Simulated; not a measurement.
# YTe, PBE: a self-consistent calculation at fixed positions

Program: an electronic-structure code (development build), plane waves with its own PAW datasets. The cell is a known structure type with other elements put in, at an estimated volume. It was generated, and needn't be a real material.

## Input

Lengths are in Å, energies in eV and positions fractional. Keys for the starting density, mixing and convergence are left out.

```yaml
crystal:
  lattice:
    - [0.0, 3.118665, 3.118665]
    - [3.118665, 0.0, 3.118665]
    - [3.118665, 3.118665, 0.0]
  atoms:
    - { symbol: "Y", position: [0.0, 0.0, 0.0] }
    - { symbol: Te, position: [0.5, 0.5, 0.5] }
kpoints:
  mp_grid: { grid: [5, 5, 5], shift: [0.0, 0.0, 0.0] }
magnetization:
  spin_polarized: false
scf:
  occupations: { method: gaussian, width: 0.0775 }
  lower_state_search: "off"
hamiltonian:
  pseudopotentials: { kind: paw }
  xc: pbe
basis:
  ecutwfc: 420
```

## Result

- Free energy: -10831.2705 eV per cell, -5415.6352 eV per atom (its zero depends on the PAW datasets)
- Energy extrapolated to zero smearing: -10831.2666 eV per cell
- Valence electrons: 27
- k-points at the start of the run: 10
- Spin: not polarised

Electrons near each atom are the smooth valence density's integral over a sphere (radii in Å: Y 1.40, Te 1.40). The spheres may overlap, only waves up to 11 Å⁻¹ are summed, and the values aren't ionic charges.

| Atom | Electrons |
|---|---|
| Y 1 | 8.83 |
| Te 2 | 14.25 |

Long-wave Fourier components of the smooth valence density, as its integral over the cell times exp(-iG·r), in electrons:

| h k l | d, Å | Re | Im |
|---|---|---|---|
| 1 1 1 | 3.601 | -4.59 | 0.00 |
| 0 0 1 | 3.601 | -4.59 | 0.00 |
| 0 1 0 | 3.601 | -4.59 | 0.00 |
| 1 0 0 | 3.601 | -4.59 | 0.00 |
| 0 1 1 | 3.119 | 15.1 | 0.00 |
| 1 0 1 | 3.119 | 15.1 | 0.00 |
| 1 1 0 | 3.119 | 15.1 | 0.00 |
| 1 2 1 | 2.205 | 10.2 | 0.00 |
| 2 1 1 | 2.205 | 10.2 | 0.00 |
| 0 1 -1 | 2.205 | 10.2 | 0.00 |
| 1 0 -1 | 2.205 | 10.2 | 0.00 |
| 1 1 2 | 2.205 | 10.2 | 0.00 |
| 1 -1 0 | 2.205 | 10.2 | 0.00 |
| 0 1 2 | 1.881 | -2.93 | 0.00 |

This state isn't known to be the ground state.
